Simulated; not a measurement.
# LiCuGa3, HSE06: a self-consistent calculation at fixed positions

Program: an electronic-structure code (development build), plane waves with its own PAW datasets. The cell is a known structure type with other elements put in, then strained and with its atoms displaced. It was generated, and needn't be a real material.

## Input

Lengths are in Å, energies in eV and positions fractional. Keys for the starting density, mixing and convergence are left out.

```yaml
crystal:
  lattice:
    - [0.033462, 4.033154, -0.095973]
    - [3.850653, 0.033462, 0.066637]
    - [1.860208, 2.151189, -5.035714]
  atoms:
    - { symbol: Li, position: [0.142514, 0.135609, 0.730461] }
    - { symbol: Cu, position: [0.493846, 0.525213, 0.967847] }
    - { symbol: Ga, position: [0.895182, 0.38112, 0.241968] }
    - { symbol: Ga, position: [0.380256, 0.879087, 0.217576] }
    - { symbol: Ga, position: [0.750375, 0.747129, 0.507324] }
kpoints:
  mp_grid: { grid: [3, 3, 2], shift: [0, 0, 0] }
magnetization:
  spin_polarized: false
scf:
  occupations: { method: cold, width: 0.2526 }
hamiltonian:
  pseudopotentials: { kind: paw }
  xc: hse06
basis:
  ecutwfc: 420
```

## Result

The hybrid ran on the mesh above. Its free energy and density were then corrected to a 5×5×4 mesh, by adding the change that a PBE run showed between the two meshes.

- Free energy: -18178.5548 eV per cell, -3635.7110 eV per atom (its zero depends on the PAW datasets)
- Valence electrons: 61
- k-points at the start of the run: 10
- Spin: not polarised

Electrons near each atom are the smooth valence density's integral over a sphere (radii in Å: Li 1.40, Cu 1.40, Ga 1.40). The spheres may overlap, only waves up to 11 Å⁻¹ are summed, and the values aren't ionic charges.

| Atom | Electrons |
|---|---|
| Li 1 | 2.55 |
| Cu 2 | 18.97 |
| Ga 3 | 12.37 |
| Ga 4 | 12.35 |
| Ga 5 | 12.45 |

Long-wave Fourier components of the smooth valence density, as its integral over the cell times exp(-iG·r), in electrons:

| h k l | d, Å | Re | Im |
|---|---|---|---|
| 0 0 1 | 5.015 | 8.16 | -15.8 |
| 1 0 1 | 3.802 | -16.3 | -14.4 |
| 1 0 0 | 3.679 | -13.9 | 7.16 |
| 0 1 0 | 3.635 | -14.5 | 11.1 |
| 0 1 1 | 3.553 | -13.5 | -7.81 |
| 1 1 1 | 2.809 | 7.26 | 0.54 |
| 1 -1 0 | 2.758 | 6.84 | 3.34 |
| 1 0 2 | 2.635 | -15.7 | 5.54 |
| 0 1 -1 | 2.568 | -12.5 | -3.78 |
| 1 0 -1 | 2.515 | -14.6 | -7.16 |
| 0 0 2 | 2.507 | 3.11 | 0.05 |
| 0 1 2 | 2.482 | -11.4 | 4.45 |
| 1 -1 1 | 2.477 | 2.68 | 23.3 |
| 1 1 2 | 2.459 | 2.24 | 21.5 |

This state isn't known to be the ground state.
